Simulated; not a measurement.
# CrN2Li, PBE: a self-consistent calculation at fixed positions

Program: an electronic-structure code (development build), plane waves with its own PAW datasets. The cell is a known structure type with other elements put in, at an estimated volume. It was generated, and needn't be a real material.

## Input

Lengths are in Å, energies in eV and positions fractional. Keys for the starting density, mixing and convergence are left out.

```yaml
crystal:
  lattice:
    - [1.429934, 2.476716, 0.0]
    - [-1.429934, 2.476716, 0.0]
    - [0.0, 0.0, 4.9816]
  atoms:
    - { symbol: Cr, position: [0.0, 0.0, 0.0] }
    - { symbol: "N", position: [0.3333, 0.3334, 0.2247] }
    - { symbol: "N", position: [0.6667, 0.6666, 0.7753] }
    - { symbol: Li, position: [0.0, 0.0, 0.5] }
kpoints:
  mp_grid: { grid: [7, 7, 4], shift: [0.0, 0.0, 0.0] }
magnetization:
  spin_polarized: false
scf:
  occupations: { method: fermi_dirac }
  lower_state_search: "off"
hamiltonian:
  pseudopotentials: { kind: paw }
  xc: pbe
basis:
  ecutwfc: 420
```

## Result

- Free energy: -4351.6990 eV per cell, -1087.9247 eV per atom (its zero depends on the PAW datasets)
- Energy extrapolated to zero smearing: -4351.6483 eV per cell
- Valence electrons: 27
- k-points at the start of the run: 60
- Spin: not polarised

Electrons near each atom are the smooth valence density's integral over a sphere (radii in Å: Cr 1.40, N 1.02, Li 1.40). The spheres may overlap, only waves up to 11 Å⁻¹ are summed, and the values aren't ionic charges.

| Atom | Electrons |
|---|---|
| Cr 1 | 14.45 |
| N 2 | 4.84 |
| N 3 | 4.84 |
| Li 4 | 3.52 |

Long-wave Fourier components of the smooth valence density, as its integral over the cell times exp(-iG·r), in electrons:

| h k l | d, Å | Re | Im |
|---|---|---|---|
| 0 0 1 | 4.982 | 10.7 | 0.00 |
| 0 0 2 | 2.491 | 4.36 | 0.00 |
| 0 1 0 | 2.477 | 6.94 | 0.00 |
| 1 0 0 | 2.477 | 6.95 | 0.00 |
| 1 1 0 | 2.477 | 6.95 | 0.00 |
| 0 1 1 | 2.218 | 1.17 | 0.00 |
| 0 1 -1 | 2.218 | 9.45 | 0.00 |
| 1 1 1 | 2.218 | 9.46 | 0.00 |
| 1 1 -1 | 2.218 | 1.17 | 0.00 |
| 1 0 1 | 2.218 | 1.17 | 0.00 |
| 1 0 -1 | 2.218 | 9.46 | 0.00 |
| 0 1 2 | 1.756 | 7.58 | 0.00 |
| 0 1 -2 | 1.756 | 9.26 | 0.00 |
| 1 0 2 | 1.756 | 7.58 | 0.00 |

This state isn't known to be the ground state.
